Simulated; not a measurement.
# Rh3Ta, a composed functional: a self-consistent calculation at fixed positions

Program: an electronic-structure code (development build), plane waves with its own PAW datasets. The cell is a known structure type with other elements put in, then strained and with its atoms displaced. It was generated, and needn't be a real material.

## Input

Lengths are in Å, energies in eV and positions fractional. Keys for the starting density, mixing and convergence are left out.

```yaml
crystal:
  lattice:
    - [0.030388, 3.836531, 0.116351]
    - [3.743876, 0.030388, -0.066657]
    - [1.955662, 1.81384, -3.760545]
  atoms:
    - { symbol: Rh, position: [0.765323, 0.252847, 0.491407] }
    - { symbol: Rh, position: [0.243347, 0.760273, 0.488236] }
    - { symbol: Ta, position: [0.000991, 0.989145, 0.995117] }
    - { symbol: Rh, position: [0.491136, 0.494363, 0.009415] }
kpoints:
  mp_grid: { grid: [5, 5, 5], shift: [0.0, 0.5, 0.0] }
magnetization:
  spin_polarized: false
scf:
  occupations: { method: methfessel_paxton, width: 0.1741 }
  lower_state_search: "off"
hamiltonian:
  pseudopotentials: { kind: paw }
  xc: { exchange: r2scan, correlation: pbe }
basis:
  ecutwfc: 500
```

## Result

- Free energy: -29187.9147 eV per cell, -7296.9787 eV per atom (its zero depends on the PAW datasets)
- Energy extrapolated to zero smearing: -29187.9129 eV per cell
- Valence electrons: 64
- k-points at the start of the run: 63
- Spin: not polarised

Electrons near each atom are the smooth valence density's integral over a sphere (radii in Å: Rh 1.40, Ta 1.40). The spheres may overlap, only waves up to 11 Å⁻¹ are summed, and the values aren't ionic charges.

| Atom | Electrons |
|---|---|
| Rh 1 | 16.77 |
| Rh 2 | 16.77 |
| Ta 3 | 11.54 |
| Rh 4 | 16.73 |

Long-wave Fourier components of the smooth valence density, as its integral over the cell times exp(-iG·r), in electrons:

| h k l | d, Å | Re | Im |
|---|---|---|---|
| 0 0 1 | 3.778 | -4.38 | -2.11 |
| 1 0 0 | 3.506 | -2.61 | -0.76 |
| 0 1 1 | 3.403 | -4.63 | 1.02 |
| 1 0 1 | 3.334 | -6.12 | 0.14 |
| 0 1 0 | 3.305 | -3.74 | 0.09 |
| 1 1 1 | 2.701 | -3.99 | 0.94 |
| 1 -1 0 | 2.653 | -3.89 | -0.49 |
| 1 -1 -1 | 2.245 | 27.7 | -0.61 |
| 1 1 0 | 2.216 | 27.3 | -0.10 |
| 1 1 2 | 2.179 | 26.6 | 1.19 |
| 1 0 -1 | 2.167 | -4.37 | -0.93 |
| 0 1 2 | 2.126 | -3.43 | 1.12 |
| 1 -1 1 | 2.104 | 25.2 | 0.67 |
| 0 1 -1 | 2.055 | -3.81 | -0.46 |

This state isn't known to be the ground state.
